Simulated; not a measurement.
# AuFe, PBE: a self-consistent calculation at fixed positions

Program: an electronic-structure code (development build), plane waves with its own PAW datasets. The cell is a known structure type with other elements put in, then strained and with its atoms displaced. It was generated, and needn't be a real material.

## Input

Lengths are in Å, energies in eV and positions fractional. Keys for the starting density, mixing and convergence are left out.

```yaml
crystal:
  lattice:
    - [3.165299, 0.002657, 0.002374]
    - [0.002657, 3.162397, -0.001459]
    - [0.002374, -0.001459, 3.163841]
  atoms:
    - { symbol: Au, position: [0.518929, 0.540688, 0.515213] }
    - { symbol: Fe, position: [0.976351, 0.864909, 0.997115] }
kpoints:
  mp_grid: { grid: [6, 6, 6], shift: [0.0, 0.0, 0.0] }
magnetization:
  spin_polarized: false
scf:
  occupations: { method: fermi_dirac }
  lower_state_search: "off"
hamiltonian:
  pseudopotentials: { kind: paw }
  xc: pbe
basis:
  ecutwfc: 420
```

## Result

- Free energy: -17627.7318 eV per cell, -8813.8659 eV per atom (its zero depends on the PAW datasets)
- Energy extrapolated to zero smearing: -17627.6378 eV per cell
- Valence electrons: 35
- k-points at the start of the run: 112
- Spin: not polarised

Electrons near each atom are the smooth valence density's integral over a sphere (radii in Å: Au 1.40, Fe 1.40). The spheres may overlap, only waves up to 11 Å⁻¹ are summed, and the values aren't ionic charges.

| Atom | Electrons |
|---|---|
| Au 1 | 18.03 |
| Fe 2 | 15.75 |

Long-wave Fourier components of the smooth valence density, as its integral over the cell times exp(-iG·r), in electrons:

| h k l | d, Å | Re | Im |
|---|---|---|---|
| 1 0 0 | 3.165 | -0.50 | 3.21 |
| 0 0 1 | 3.164 | -0.40 | 1.39 |
| 0 1 0 | 3.162 | -4.07 | 12.0 |
| 1 0 1 | 2.239 | 17.3 | -0.24 |
| 1 1 0 | 2.239 | 12.8 | 4.75 |
| 0 1 -1 | 2.238 | 14.5 | 5.53 |
| 1 0 -1 | 2.236 | 17.5 | 1.01 |
| 0 1 1 | 2.236 | 13.8 | 4.21 |
| 1 -1 0 | 2.235 | 15.3 | -4.85 |
| 1 1 1 | 1.828 | -1.27 | 9.21 |
| 1 1 -1 | 1.827 | -1.45 | 8.00 |
| 1 -1 1 | 1.827 | 0.00 | -5.08 |
| 1 -1 -1 | 1.824 | -0.02 | -6.40 |
| 2 0 0 | 1.583 | 10.4 | 0.86 |

This state isn't known to be the ground state.
